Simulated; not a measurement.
# NAs, PBE: a self-consistent calculation at fixed positions

Program: an electronic-structure code (development build), plane waves with its own PAW datasets. The cell is a known structure type with other elements put in, then strained and with its atoms displaced. It was generated, and needn't be a real material.

## Input

Lengths are in Å, energies in eV and positions fractional. Keys for the starting density, mixing and convergence are left out.

```yaml
crystal:
  lattice:
    - [0.010439, 2.568626, 2.562172]
    - [2.515242, 0.006861, 2.56575]
    - [2.505574, 2.562536, 0.016529]
  atoms:
    - { symbol: "N", position: [0.051857, 0.917254, 0.943945] }
    - { symbol: As, position: [0.455021, 0.552527, 0.511518] }
kpoints:
  mp_grid: { grid: [6, 6, 6], shift: [0.0, 0.5, 0.5] }
magnetization:
  spin_polarized: false
scf:
  occupations: { method: fermi_dirac, width: 0.058 }
  lower_state_search: "off"
hamiltonian:
  pseudopotentials: { kind: paw }
  xc: pbe
basis:
  ecutwfc: 420
```

## Result

- Free energy: -5237.9616 eV per cell, -2618.9808 eV per atom (its zero depends on the PAW datasets)
- Energy extrapolated to zero smearing: -5237.9616 eV per cell
- Valence electrons: 20
- k-points at the start of the run: 108
- Spin: not polarised

Electrons near each atom are the smooth valence density's integral over a sphere (radii in Å: N 1.02, As 1.40). The spheres may overlap, only waves up to 11 Å⁻¹ are summed, and the values aren't ionic charges.

| Atom | Electrons |
|---|---|
| N 1 | 4.52 |
| As 2 | 13.65 |

Long-wave Fourier components of the smooth valence density, as its integral over the cell times exp(-iG·r), in electrons:

| h k l | d, Å | Re | Im |
|---|---|---|---|
| 1 1 1 | 2.947 | -6.89 | 2.85 |
| 0 1 0 | 2.936 | -6.39 | 4.74 |
| 1 0 0 | 2.930 | -6.25 | -3.74 |
| 0 0 1 | 2.921 | -6.62 | 1.82 |
| 1 0 1 | 2.562 | 11.6 | 1.92 |
| 1 1 0 | 2.556 | 11.7 | 0.14 |
| 0 1 1 | 2.505 | 9.84 | -1.18 |
| 2 1 1 | 1.814 | 7.99 | 1.41 |
| 0 1 -1 | 1.805 | 7.82 | -1.38 |
| 1 2 1 | 1.796 | 6.52 | -1.41 |
| 1 1 2 | 1.792 | 7.23 | 0.01 |
| 1 -1 0 | 1.791 | 6.25 | 2.50 |
| 1 0 -1 | 1.782 | 7.14 | 1.23 |
| 2 1 2 | 1.545 | -4.47 | 0.14 |

This state isn't known to be the ground state.
